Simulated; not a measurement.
# Sn4S4, HSE06: a self-consistent calculation at fixed positions

Program: an electronic-structure code (development build), plane waves with its own PAW datasets. The cell is a crystal's, with a point defect. It was generated, and needn't be a real material.

## Input

Lengths are in Å, energies in eV and positions fractional. Keys for the starting density, mixing and convergence are left out.

```yaml
crystal:
  lattice:
    - [4.252479, -0.061242, 0.079104]
    - [-0.158127, 10.597906, -0.06878]
    - [0.07271, -0.024485, 3.955758]
  atoms:
    - { symbol: Sn, position: [0.148357, 0.130538, 0.247042] }
    - { symbol: Sn, position: [0.861092, 0.904366, 0.7261] }
    - { symbol: S, position: [0.642902, 0.367724, 0.710357] }
    - { symbol: Sn, position: [0.381539, 0.635498, 0.221987] }
    - { symbol: Sn, position: [0.543261, 0.867685, 0.250269] }
    - { symbol: S, position: [0.544725, 0.160506, 0.729941] }
    - { symbol: S, position: [0.912291, 0.658024, 0.688262] }
    - { symbol: S, position: [0.080949, 0.372316, 0.306694] }
kpoints:
  mp_grid: { grid: [3, 1, 3], shift: [0, 0, 0] }
magnetization:
  spin_polarized: false
scf:
  occupations: { method: fermi_dirac }
hamiltonian:
  pseudopotentials: { kind: paw }
  xc: hse06
basis:
  ecutwfc: 420
```

## Result

The hybrid ran on the mesh above. Its free energy and density were then corrected to a 4×2×5 mesh, by adding the change that a PBE run showed between the two meshes.

- Free energy: -27719.0397 eV per cell, -3464.8800 eV per atom (its zero depends on the PAW datasets)
- Valence electrons: 80
- k-points at the start of the run: 5
- Spin: not polarised

Electrons near each atom are the smooth valence density's integral over a sphere (radii in Å: Sn 1.40, S 1.32). The spheres may overlap, only waves up to 11 Å⁻¹ are summed, and the values aren't ionic charges.

| Atom | Electrons |
|---|---|
| Sn 1 | 12.16 |
| Sn 2 | 12.59 |
| S 3 | 5.08 |
| Sn 4 | 12.15 |
| Sn 5 | 12.77 |
| S 6 | 5.36 |
| S 7 | 5.28 |
| S 8 | 5.12 |

Long-wave Fourier components of the smooth valence density, as its integral over the cell times exp(-iG·r), in electrons:

| h k l | d, Å | Re | Im |
|---|---|---|---|
| 0 1 0 | 10.594 | 12.4 | 9.37 |
| 0 2 0 | 5.297 | -3.51 | 0.33 |
| 1 0 0 | 4.249 | -4.05 | -0.24 |
| 1 -1 0 | 3.984 | 10.3 | 14.2 |
| 0 0 1 | 3.954 | -3.61 | -12.6 |
| 1 1 0 | 3.905 | -3.72 | -2.38 |
| 0 1 -1 | 3.719 | -2.39 | -0.06 |
| 0 1 1 | 3.690 | 1.77 | 2.11 |
| 0 3 0 | 3.531 | -3.95 | 9.86 |
| 1 -2 0 | 3.362 | 24.1 | 3.38 |
| 1 2 0 | 3.268 | -16.4 | 1.19 |
| 0 2 -1 | 3.187 | 11.2 | -6.23 |
| 0 2 1 | 3.150 | -11.0 | -0.12 |
| 1 0 1 | 2.949 | -23.0 | 7.52 |

This state isn't known to be the ground state.
